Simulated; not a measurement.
# Zn4P2, r2SCAN: a self-consistent calculation at fixed positions

Program: an electronic-structure code (development build), plane waves with its own PAW datasets. The cell is a known structure type with other elements put in, then strained and with its atoms displaced. It was generated, and needn't be a real material.

## Input

Lengths are in Å, energies in eV and positions fractional. Keys for the starting density, mixing and convergence are left out.

```yaml
crystal:
  lattice:
    - [1.583359, 2.701862, 0.002591]
    - [-1.588811, 2.70501, 0.010591]
    - [-0.026882, -1.774989, 11.26477]
  atoms:
    - { symbol: Zn, position: [0.29301, 0.273267, 0.874259] }
    - { symbol: Zn, position: [0.698318, 0.711774, 0.127766] }
    - { symbol: Zn, position: [0.126112, 0.116252, 0.37182] }
    - { symbol: Zn, position: [0.865328, 0.876622, 0.630324] }
    - { symbol: P, position: [0.43764, 0.417097, 0.252794] }
    - { symbol: P, position: [0.574356, 0.57303, 0.750538] }
kpoints:
  mp_grid: { grid: [7, 7, 2], shift: [0.0, 0.5, 0.0] }
magnetization:
  spin_polarized: false
scf:
  occupations: { method: fermi_dirac, width: 0.0557 }
  lower_state_search: "off"
hamiltonian:
  pseudopotentials: { kind: paw }
  xc: r2scan
basis:
  ecutwfc: 500
```

## Result

- Free energy: -14817.0800 eV per cell, -2469.5133 eV per atom (its zero depends on the PAW datasets)
- Energy extrapolated to zero smearing: -14817.0669 eV per cell
- Valence electrons: 58
- k-points at the start of the run: 50
- Spin: not polarised

Electrons near each atom are the smooth valence density's integral over a sphere (radii in Å: Zn 1.40, P 1.39). The spheres may overlap, only waves up to 11 Å⁻¹ are summed, and the values aren't ionic charges.

| Atom | Electrons |
|---|---|
| Zn 1 | 11.55 |
| Zn 2 | 11.54 |
| Zn 3 | 11.63 |
| Zn 4 | 11.61 |
| P 5 | 5.12 |
| P 6 | 5.10 |

Long-wave Fourier components of the smooth valence density, as its integral over the cell times exp(-iG·r), in electrons:

| h k l | d, Å | Re | Im |
|---|---|---|---|
| 0 0 1 | 11.269 | 0.19 | 0.01 |
| 0 0 2 | 5.635 | -9.16 | 0.18 |
| 0 0 3 | 3.756 | 0.69 | -0.03 |
| 0 0 4 | 2.817 | -29.1 | 0.71 |
| 0 1 0 | 2.731 | 6.06 | 0.04 |
| 1 0 0 | 2.724 | 3.59 | 0.27 |
| 0 1 -1 | 2.700 | -12.0 | -0.66 |
| 1 0 -1 | 2.699 | -11.9 | -0.48 |
| 1 1 -1 | 2.694 | 4.85 | 0.29 |
| 1 1 0 | 2.671 | -12.2 | -1.05 |
| 0 1 1 | 2.610 | -7.83 | 0.09 |
| 1 0 1 | 2.599 | -9.04 | -0.11 |
| 1 1 -2 | 2.571 | -9.20 | -0.32 |
| 1 0 -2 | 2.536 | -24.0 | -1.09 |

This state isn't known to be the ground state.
